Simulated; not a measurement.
# Si4La4Ru4, r2SCAN: a self-consistent calculation at fixed positions

Program: an electronic-structure code (development build), plane waves with its own PAW datasets. The cell is a slab in vacuum. It was generated, and needn't be a real material.

## Input

Lengths are in Å, energies in eV and positions fractional. Keys for the starting density, mixing and convergence are left out.

```yaml
crystal:
  lattice:
    - [6.045709, 0.0, 0.0]
    - [-0.010534, -7.188012, 0.0]
    - [0.0, 0.0, 18.424222]
  atoms:
    - { symbol: Si, position: [0.873228, 0.183047, 0.121276] }
    - { symbol: Si, position: [0.375483, 0.173287, 0.293791] }
    - { symbol: Si, position: [0.374373, 0.836111, 0.120424] }
    - { symbol: Si, position: [0.875194, 0.814978, 0.287416] }
    - { symbol: La, position: [0.866799, 0.672232, 0.121842] }
    - { symbol: La, position: [0.372943, 0.682953, 0.287345] }
    - { symbol: La, position: [0.379572, 0.322948, 0.125207] }
    - { symbol: La, position: [0.884903, 0.337472, 0.287635] }
    - { symbol: Ru, position: [0.622302, 0.995987, 0.041674] }
    - { symbol: Ru, position: [0.122227, 0.006455, 0.209256] }
    - { symbol: Ru, position: [0.129111, 0.009393, 0.040447] }
    - { symbol: Ru, position: [0.621366, 0.992652, 0.201939] }
kpoints:
  mp_grid: { grid: [3, 3, 1], shift: [0.0, 0.5, 0.0] }
magnetization:
  spin_polarized: false
scf:
  occupations: { method: fermi_dirac }
  lower_state_search: "off"
hamiltonian:
  pseudopotentials: { kind: paw }
  xc: r2scan
basis:
  ecutwfc: 500
```

## Result

- Free energy: -51177.6939 eV per cell, -4264.8078 eV per atom (its zero depends on the PAW datasets)
- Energy extrapolated to zero smearing: -51177.4589 eV per cell
- Valence electrons: 124
- k-points at the start of the run: 5
- Spin: not polarised

Electrons near each atom are the smooth valence density's integral over a sphere (radii in Å: Si 1.40, La 1.40, Ru 1.40). The spheres may overlap, only waves up to 11 Å⁻¹ are summed, and the values aren't ionic charges.

| Atom | Electrons |
|---|---|
| Si 1 | 3.49 |
| Si 2 | 3.16 |
| Si 3 | 3.67 |
| Si 4 | 3.23 |
| La 5 | 8.19 |
| La 6 | 8.17 |
| La 7 | 8.20 |
| La 8 | 8.14 |
| Ru 9 | 15.03 |
| Ru 10 | 15.21 |
| Ru 11 | 14.98 |
| Ru 12 | 15.24 |

Long-wave Fourier components of the smooth valence density, as its integral over the cell times exp(-iG·r), in electrons:

| h k l | d, Å | Re | Im |
|---|---|---|---|
| 0 0 1 | 18.424 | 53.1 | -86.9 |
| 0 0 2 | 9.212 | -22.2 | -45.2 |
| 0 1 0 | 7.188 | 48.0 | -0.08 |
| 0 1 1 | 6.696 | 33.7 | -27.0 |
| 0 1 -1 | 6.696 | 33.1 | 25.9 |
| 0 0 3 | 6.141 | -1.37 | -0.33 |
| 1 0 0 | 6.046 | -0.55 | -0.44 |
| 1 0 1 | 5.744 | -1.49 | 0.66 |
| 1 0 -1 | 5.744 | -0.78 | 0.47 |
| 0 1 2 | 5.667 | 4.66 | -26.6 |
| 0 1 -2 | 5.667 | 5.62 | 25.1 |
| 1 0 2 | 5.054 | 0.41 | 2.17 |
| 1 0 -2 | 5.054 | -2.27 | -1.04 |
| 0 1 3 | 4.669 | -1.19 | -1.62 |

This state isn't known to be the ground state.
